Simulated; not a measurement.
# HfC, a composed functional: a self-consistent calculation at fixed positions

Program: an electronic-structure code (development build), plane waves with its own PAW datasets. The cell matches entry 9008641 of the Crystallography Open Database, at 1.008 times its volume per atom.

## Input

Lengths are in Å, energies in eV and positions fractional. Keys for the starting density, mixing and convergence are left out.

```yaml
crystal:
  lattice:
    - [0.0, 2.23447889, 2.23447889]
    - [2.23447889, 0.0, 2.23447889]
    - [2.23447889, 2.23447889, 0.0]
  atoms:
    - { symbol: Hf, position: [0.0, 0.0, 0.0] }
    - { symbol: C, position: [0.5, 0.5, 0.5] }
kpoints:
  mp_grid: { grid: [4, 4, 4], shift: [0, 0, 0] }
magnetization:
  spin_polarized: false
scf:
  occupations: { method: fermi_dirac, width: 0.0676 }
hamiltonian:
  pseudopotentials: { kind: paw }
  xc: { exchange: pbe, correlation: pbe, exx: { coeff: 0.248 } }
basis:
  ecutwfc: 420
```

## Result

The hybrid ran on the mesh above. Its free energy and density were then corrected to a 7×7×7 mesh, by adding the change that a PBE run showed between the two meshes.

- Free energy: -15972.0084 eV per cell, -7986.0042 eV per atom (its zero depends on the PAW datasets)
- Valence electrons: 30
- k-points at the start of the run: 8
- Spin: not polarised

Electrons near each atom are the smooth valence density's integral over a sphere (radii in Å: Hf 1.40, C 1.06). The spheres may overlap, only waves up to 11 Å⁻¹ are summed, and the values aren't ionic charges.

| Atom | Electrons |
|---|---|
| Hf 1 | 24.62 |
| C 2 | 4.10 |

Long-wave Fourier components of the smooth valence density, as its integral over the cell times exp(-iG·r), in electrons:

| h k l | d, Å | Re | Im |
|---|---|---|---|
| 0 0 1 | 2.580 | 13.6 | 0.00 |
| 0 1 0 | 2.580 | 13.6 | 0.00 |
| 1 0 0 | 2.580 | 13.6 | 0.00 |
| 1 1 1 | 2.580 | 13.6 | 0.00 |
| 0 1 1 | 2.235 | 15.3 | 0.00 |
| 1 0 1 | 2.235 | 15.3 | 0.00 |
| 1 1 0 | 2.235 | 15.3 | 0.00 |
| 1 2 1 | 1.580 | 9.16 | 0.00 |
| 2 1 1 | 1.580 | 9.16 | 0.00 |
| 0 1 -1 | 1.580 | 9.16 | 0.00 |
| 1 0 -1 | 1.580 | 9.16 | 0.00 |
| 1 1 2 | 1.580 | 9.16 | 0.00 |
| 1 -1 0 | 1.580 | 9.16 | 0.00 |
| 0 1 2 | 1.347 | 5.98 | 0.00 |

This state isn't known to be the ground state.
